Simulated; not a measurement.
# W6B6Ni2, r2SCAN: a self-consistent calculation at fixed positions

Program: an electronic-structure code (development build), plane waves with its own PAW datasets. The cell is a known structure type with other elements put in, then strained and with its atoms displaced. It was generated, and needn't be a real material.

## Input

Lengths are in Å, energies in eV and positions fractional. Keys for the starting density, mixing and convergence are left out.

```yaml
crystal:
  lattice:
    - [3.151419, -0.034497, -0.015397]
    - [1.621491, -4.288167, -0.036669]
    - [0.052057, -0.073807, -10.596652]
  atoms:
    - { symbol: W, position: [0.210742, 0.573658, 0.890349] }
    - { symbol: W, position: [0.79646, 0.424459, 0.391789] }
    - { symbol: W, position: [0.79271, 0.420792, 0.105938] }
    - { symbol: W, position: [0.206394, 0.582925, 0.603823] }
    - { symbol: B, position: [0.913339, 0.186724, 0.887932] }
    - { symbol: B, position: [0.097648, 0.818004, 0.383406] }
    - { symbol: B, position: [0.099294, 0.810121, 0.108613] }
    - { symbol: B, position: [0.903066, 0.193387, 0.609587] }
    - { symbol: W, position: [0.500513, 0.002933, 0.748245] }
    - { symbol: W, position: [0.50725, 0.99517, 0.250479] }
    - { symbol: B, position: [0.783528, 0.416199, 0.74914] }
    - { symbol: B, position: [0.210887, 0.584758, 0.251744] }
    - { symbol: Ni, position: [0.499829, 0.001419, 0.998841] }
    - { symbol: Ni, position: [0.505651, 0.000326, 0.497365] }
kpoints:
  mp_grid: { grid: [6, 4, 2], shift: [0.0, 0.0, 0.5] }
magnetization:
  spin_polarized: false
scf:
  occupations: { method: fermi_dirac }
  lower_state_search: "off"
hamiltonian:
  pseudopotentials: { kind: paw }
  xc: r2scan
basis:
  ecutwfc: 500
```

## Result

- Free energy: -75019.3798 eV per cell, -5358.5271 eV per atom (its zero depends on the PAW datasets)
- Energy extrapolated to zero smearing: -75019.3016 eV per cell
- Valence electrons: 138
- k-points at the start of the run: 24
- Spin: not polarised

Electrons near each atom are the smooth valence density's integral over a sphere (radii in Å: W 1.40, B 1.15, Ni 1.38). The spheres may overlap, only waves up to 11 Å⁻¹ are summed, and the values aren't ionic charges.

| Atom | Electrons |
|---|---|
| W 1 | 12.82 |
| W 2 | 12.84 |
| W 3 | 12.79 |
| W 4 | 12.80 |
| B 5 | 3.36 |
| B 6 | 3.42 |
| B 7 | 3.32 |
| B 8 | 3.34 |
| W 9 | 12.89 |
| W 10 | 12.93 |
| B 11 | 3.55 |
| B 12 | 3.57 |
| Ni 13 | 18.59 |
| Ni 14 | 18.58 |

Long-wave Fourier components of the smooth valence density, as its integral over the cell times exp(-iG·r), in electrons:

| h k l | d, Å | Re | Im |
|---|---|---|---|
| 0 0 1 | 10.595 | -0.35 | -0.26 |
| 0 0 2 | 5.298 | 17.2 | 0.94 |
| 0 1 0 | 4.270 | 15.3 | 0.02 |
| 0 1 1 | 3.979 | -4.21 | -0.83 |
| 0 1 -1 | 3.942 | 3.98 | -0.51 |
| 0 0 3 | 3.532 | 0.10 | -0.31 |
| 0 1 2 | 3.347 | 8.94 | -0.07 |
| 0 1 -2 | 3.303 | 8.71 | -0.48 |
| 1 1 0 | 2.977 | -30.1 | 0.67 |
| 1 0 0 | 2.936 | -28.7 | 0.66 |
| 1 1 1 | 2.876 | -12.5 | -0.20 |
| 1 1 -1 | 2.856 | 12.7 | -0.78 |
| 1 0 1 | 2.832 | 12.2 | -0.45 |
| 1 0 -1 | 2.826 | -12.5 | -0.29 |

This state isn't known to be the ground state.
